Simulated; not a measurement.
# Rh2N2, PBE +U: a self-consistent calculation at fixed positions

Program: an electronic-structure code (development build), plane waves with its own PAW datasets. The cell is a known structure type with other elements put in, at an estimated volume. It was generated, and needn't be a real material.

## Input

Lengths are in Å, energies in eV and positions fractional. Keys for the starting density, mixing and convergence are left out.

```yaml
crystal:
  lattice:
    - [2.33898383, 2.33898383, 0.0]
    - [-2.33898383, 2.33898383, 0.0]
    - [0.0, 0.0, 4.67796766]
  atoms:
    - { symbol: Rh, position: [0.0, 0.0, 0.0], spin: 4.0 }
    - { symbol: Rh, position: [0.5, 0.5, 0.5], spin: 4.0 }
    - { symbol: "N", position: [0.5, 0.0, 0.25] }
    - { symbol: "N", position: [0.0, 0.5, 0.75] }
kpoints:
  mp_grid: { grid: [5, 5, 4], shift: [0.0, 0.0, 0.0] }
magnetization:
  spin_polarized: true
scf:
  occupations: { method: gaussian, width: 0.0242 }
hamiltonian:
  pseudopotentials: { kind: paw }
  xc: pbe
  hubbard:
    projectors: all-electron-ortho-atomic
    sites: [{ species: Rh, l: d, u_eff: 2.12 }]
basis:
  ecutwfc: 420
```

## Result

- Free energy: -13568.3395 eV per cell, -3392.0849 eV per atom (its zero depends on the PAW datasets)
- Energy extrapolated to zero smearing: -13568.3389 eV per cell
- Valence electrons: 44
- k-points at the start of the run: 18
- Spin: collinear, with every site's spin moment under 0.01 μB

Electrons near each atom are the smooth valence density's integral over a sphere (radii in Å: Rh 1.40, N 1.02). The spheres may overlap, only waves up to 11 Å⁻¹ are summed, and the values aren't ionic charges.

| Atom | Electrons |
|---|---|
| Rh 1 | 16.54 |
| Rh 2 | 16.54 |
| N 3 | 4.85 |
| N 4 | 4.85 |

Long-wave Fourier components of the smooth valence density, as its integral over the cell times exp(-iG·r), in electrons:

| h k l | d, Å | Re | Im |
|---|---|---|---|
| 0 1 1 | 2.701 | 19.4 | -6.04 |
| 0 1 -1 | 2.701 | 19.4 | 6.04 |
| 1 0 1 | 2.701 | 19.4 | 6.04 |
| 1 0 -1 | 2.701 | 19.4 | -6.04 |
| 0 0 2 | 2.339 | 11.5 | 0.00 |
| 1 1 0 | 2.339 | 11.5 | 0.00 |
| 1 -1 0 | 2.339 | 11.5 | 0.00 |
| 0 2 0 | 1.654 | 12.1 | 0.00 |
| 1 1 2 | 1.654 | 12.1 | 0.00 |
| 1 1 -2 | 1.654 | 12.1 | 0.00 |
| 1 -1 2 | 1.654 | 12.1 | 0.00 |
| 1 -1 -2 | 1.654 | 12.1 | 0.00 |
| 2 0 0 | 1.654 | 12.1 | 0.00 |
| 0 1 3 | 1.411 | 6.47 | 1.60 |

This state isn't known to be the ground state.
